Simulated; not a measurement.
# Se4Au4, PBE: a self-consistent calculation at fixed positions

Program: an electronic-structure code (development build), plane waves with its own PAW datasets. The cell is strained, with displaced atoms. It was generated, and needn't be a real material.

## Input

Lengths are in Å, energies in eV and positions fractional. Keys for the starting density, mixing and convergence are left out.

```yaml
crystal:
  lattice:
    - [-0.006103, 3.736087, 0.021127]
    - [6.20889, -1.878135, -0.051115]
    - [2.006069, -0.05019, -8.420225]
  atoms:
    - { symbol: Se, position: [0.325083, 0.691382, 0.313065] }
    - { symbol: Se, position: [0.7077, 0.317201, 0.710006] }
    - { symbol: Se, position: [0.447385, 0.828682, 0.729513] }
    - { symbol: Se, position: [0.615294, 0.244058, 0.263655] }
    - { symbol: Au, position: [0.326926, 0.707685, 0.010068] }
    - { symbol: Au, position: [0.63036, 0.293515, 0.99447] }
    - { symbol: Au, position: [0.080643, 0.069938, 0.71745] }
    - { symbol: Au, position: [0.952598, 0.930463, 0.306624] }
kpoints:
  mp_grid: { grid: [5, 3, 2], shift: [0.0, 0.0, 0.5] }
magnetization:
  spin_polarized: false
scf:
  occupations: { method: fermi_dirac }
  lower_state_search: "off"
hamiltonian:
  pseudopotentials: { kind: paw }
  xc: pbe
basis:
  ecutwfc: 420
```

## Result

- Free energy: -74473.3716 eV per cell, -9309.1715 eV per atom (its zero depends on the PAW datasets)
- Energy extrapolated to zero smearing: -74473.3494 eV per cell
- Valence electrons: 140
- k-points at the start of the run: 15
- Spin: not polarised

Electrons near each atom are the smooth valence density's integral over a sphere (radii in Å: Se 1.40, Au 1.40). The spheres may overlap, only waves up to 11 Å⁻¹ are summed, and the values aren't ionic charges.

| Atom | Electrons |
|---|---|
| Se 1 | 15.17 |
| Se 2 | 15.24 |
| Se 3 | 15.33 |
| Se 4 | 15.10 |
| Au 5 | 17.82 |
| Au 6 | 17.96 |
| Au 7 | 18.18 |
| Au 8 | 17.97 |

Long-wave Fourier components of the smooth valence density, as the integral over the cell of the density times exp(-iG·r), in electrons:

| h k l | d, Å | Re | Im |
|---|---|---|---|
| 0 0 1 | 8.406 | 12.9 | 0.83 |
| 0 1 0 | 6.027 | 17.5 | -1.40 |
| 0 1 1 | 5.566 | -1.28 | 2.63 |
| 0 1 -1 | 4.425 | -25.0 | -8.44 |
| 0 0 2 | 4.203 | -40.5 | 4.79 |
| 0 1 2 | 3.912 | -39.8 | 5.70 |
| 1 -1 0 | 3.569 | -24.5 | -4.26 |
| 1 0 0 | 3.568 | -19.8 | 0.29 |
| 1 -1 -1 | 3.386 | -15.2 | -2.17 |
| 1 0 1 | 3.357 | -16.7 | -1.73 |
| 1 0 -1 | 3.216 | -15.2 | -0.17 |
| 1 -1 1 | 3.193 | -16.3 | -4.15 |
| 0 1 -2 | 3.117 | -12.5 | 2.89 |
| 0 2 1 | 3.079 | -25.8 | 4.51 |

This state isn't known to be the ground state.
